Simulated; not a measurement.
# PdO4Ag2HgK2, a composed functional: a self-consistent calculation at fixed positions

Program: an electronic-structure code (development build), plane waves with its own PAW datasets. The cell is a stack of two films. It was generated, and needn't be a real material.

## Input

Lengths are in Å, energies in eV and positions fractional. Keys for the starting density, mixing and convergence are left out.

```yaml
crystal:
  lattice:
    - [3.441159, -0.000478, 0.00445]
    - [0.000585, -4.338135, 0.02666]
    - [0.016124, -0.078958, 12.997515]
  atoms:
    - { symbol: Pd, position: [0.366429, 0.985939, 0.169032] }
    - { symbol: O, position: [0.882577, 0.982797, 0.295943] }
    - { symbol: O, position: [0.919231, 0.982423, 0.071875] }
    - { symbol: Ag, position: [0.832668, 0.448176, 0.294169] }
    - { symbol: Ag, position: [0.890386, 0.480776, 0.080151] }
    - { symbol: Hg, position: [0.266918, 0.488376, 0.451037] }
    - { symbol: O, position: [0.717576, 0.980998, 0.880778] }
    - { symbol: O, position: [0.225033, 0.485833, 0.622828] }
    - { symbol: K, position: [0.70827, 0.003983, 0.642414] }
    - { symbol: K, position: [0.235527, 0.448058, 0.838861] }
kpoints:
  mp_grid: { grid: [5, 4, 2], shift: [0.5, 0.0, 0.5] }
magnetization:
  spin_polarized: false
scf:
  occupations: { method: fermi_dirac, width: 0.0502 }
  lower_state_search: "off"
hamiltonian:
  pseudopotentials: { kind: paw }
  xc: { exchange: { rpbe: 0.55, b88: 0.45 }, correlation: lda }
basis:
  ecutwfc: 420
```

## Result

- Free energy: -41710.7259 eV per cell, -4171.0726 eV per atom (its zero depends on the PAW datasets)
- Energy extrapolated to zero smearing: -41710.6945 eV per cell
- Valence electrons: 118
- k-points at the start of the run: 20
- Spin: not polarised

Electrons near each atom are the smooth valence density's integral over a sphere (radii in Å: Pd 1.40, O 0.95, Ag 1.40, Hg 1.40, K 1.40). The spheres may overlap, only waves up to 11 Å⁻¹ are summed, and the values aren't ionic charges.

| Atom | Electrons |
|---|---|
| Pd 1 | 17.18 |
| O 2 | 5.52 |
| O 3 | 5.56 |
| Ag 4 | 18.19 |
| Ag 5 | 18.03 |
| Hg 6 | 18.59 |
| O 7 | 5.37 |
| O 8 | 5.50 |
| K 9 | 7.87 |
| K 10 | 7.87 |

Long-wave Fourier components of the smooth valence density, as its integral over the cell times exp(-iG·r), in electrons:

| h k l | d, Å | Re | Im |
|---|---|---|---|
| 0 0 1 | 12.997 | 4.10 | -33.9 |
| 0 0 2 | 6.498 | -5.10 | -10.9 |
| 0 1 0 | 4.338 | -20.5 | -7.58 |
| 0 0 3 | 4.332 | -6.60 | -6.71 |
| 0 1 1 | 4.130 | 13.7 | 7.54 |
| 0 1 -1 | 4.100 | 18.1 | -4.36 |
| 0 1 2 | 3.628 | -11.1 | -14.1 |
| 0 1 -2 | 3.588 | -17.3 | 18.4 |
| 1 0 0 | 3.441 | 14.0 | 2.75 |
| 1 0 1 | 3.329 | 15.0 | 4.63 |
| 1 0 -1 | 3.324 | -0.62 | 24.0 |
| 0 0 4 | 3.249 | -18.3 | -10.7 |
| 0 1 3 | 3.084 | -5.13 | 13.6 |
| 0 1 -3 | 3.047 | -6.44 | -17.8 |

This state isn't known to be the ground state.
